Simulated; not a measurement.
# Mo2Pt6, a composed functional: a self-consistent calculation at fixed positions

Program: an electronic-structure code (development build), plane waves with its own PAW datasets. The cell is a known structure type with other elements put in, then strained and with its atoms displaced. It was generated, and needn't be a real material.

## Input

Lengths are in Å, energies in eV and positions fractional. Keys for the starting density, mixing and convergence are left out.

```yaml
crystal:
  lattice:
    - [2.814349, 4.819125, 0.009634]
    - [-2.809121, 4.816107, 0.050475]
    - [-0.032562, 0.027669, 4.450632]
  atoms:
    - { symbol: Mo, position: [0.32332, 0.326297, 0.261174] }
    - { symbol: Mo, position: [0.650706, 0.678302, 0.755306] }
    - { symbol: Pt, position: [0.837319, 0.837755, 0.251868] }
    - { symbol: Pt, position: [0.163765, 0.675466, 0.747461] }
    - { symbol: Pt, position: [0.33573, 0.831698, 0.255459] }
    - { symbol: Pt, position: [0.168167, 0.153048, 0.77665] }
    - { symbol: Pt, position: [0.828545, 0.356172, 0.235256] }
    - { symbol: Pt, position: [0.643094, 0.182309, 0.730903] }
kpoints:
  mp_grid: { grid: [4, 4, 4], shift: [0.5, 0.0, 0.0] }
magnetization:
  spin_polarized: false
scf:
  occupations: { method: fermi_dirac, width: 0.0477 }
  lower_state_search: "off"
hamiltonian:
  pseudopotentials: { kind: paw }
  xc:
    exchange: { pbe: { weight: 1.0, kappa: 0.978, mu: 0.1279 } }
    correlation: pbe
basis:
  ecutwfc: 420
```

## Result

- Free energy: -84054.0062 eV per cell, -10506.7508 eV per atom (its zero depends on the PAW datasets)
- Energy extrapolated to zero smearing: -84053.9782 eV per cell
- Valence electrons: 136
- k-points at the start of the run: 32
- Spin: not polarised

Electrons near each atom are the smooth valence density's integral over a sphere (radii in Å: Mo 1.40, Pt 1.40). The spheres may overlap, only waves up to 11 Å⁻¹ are summed, and the values aren't ionic charges.

| Atom | Electrons |
|---|---|
| Mo 1 | 12.68 |
| Mo 2 | 12.70 |
| Pt 3 | 17.17 |
| Pt 4 | 17.20 |
| Pt 5 | 17.25 |
| Pt 6 | 17.24 |
| Pt 7 | 17.19 |
| Pt 8 | 17.17 |

Long-wave Fourier components of the smooth valence density, as its integral over the cell times exp(-iG·r), in electrons:

| h k l | d, Å | Re | Im |
|---|---|---|---|
| 1 0 0 | 4.859 | 1.48 | -1.93 |
| 0 1 0 | 4.854 | 3.83 | 1.59 |
| 1 1 0 | 4.817 | 2.96 | -1.63 |
| 0 0 1 | 4.450 | 0.71 | -0.21 |
| 0 1 1 | 3.311 | 5.55 | 0.63 |
| 1 0 -1 | 3.292 | -4.49 | 1.64 |
| 1 1 1 | 3.289 | -7.29 | -2.31 |
| 1 0 1 | 3.271 | 9.43 | -3.02 |
| 0 1 -1 | 3.250 | -5.85 | -2.66 |
| 1 1 -1 | 3.249 | 5.10 | -6.95 |
| 1 -1 0 | 2.812 | -5.76 | -4.30 |
| 2 1 0 | 2.790 | -6.04 | -0.59 |
| 1 2 0 | 2.787 | -5.64 | 3.00 |
| 2 0 0 | 2.429 | -28.3 | -1.82 |

This state isn't known to be the ground state.
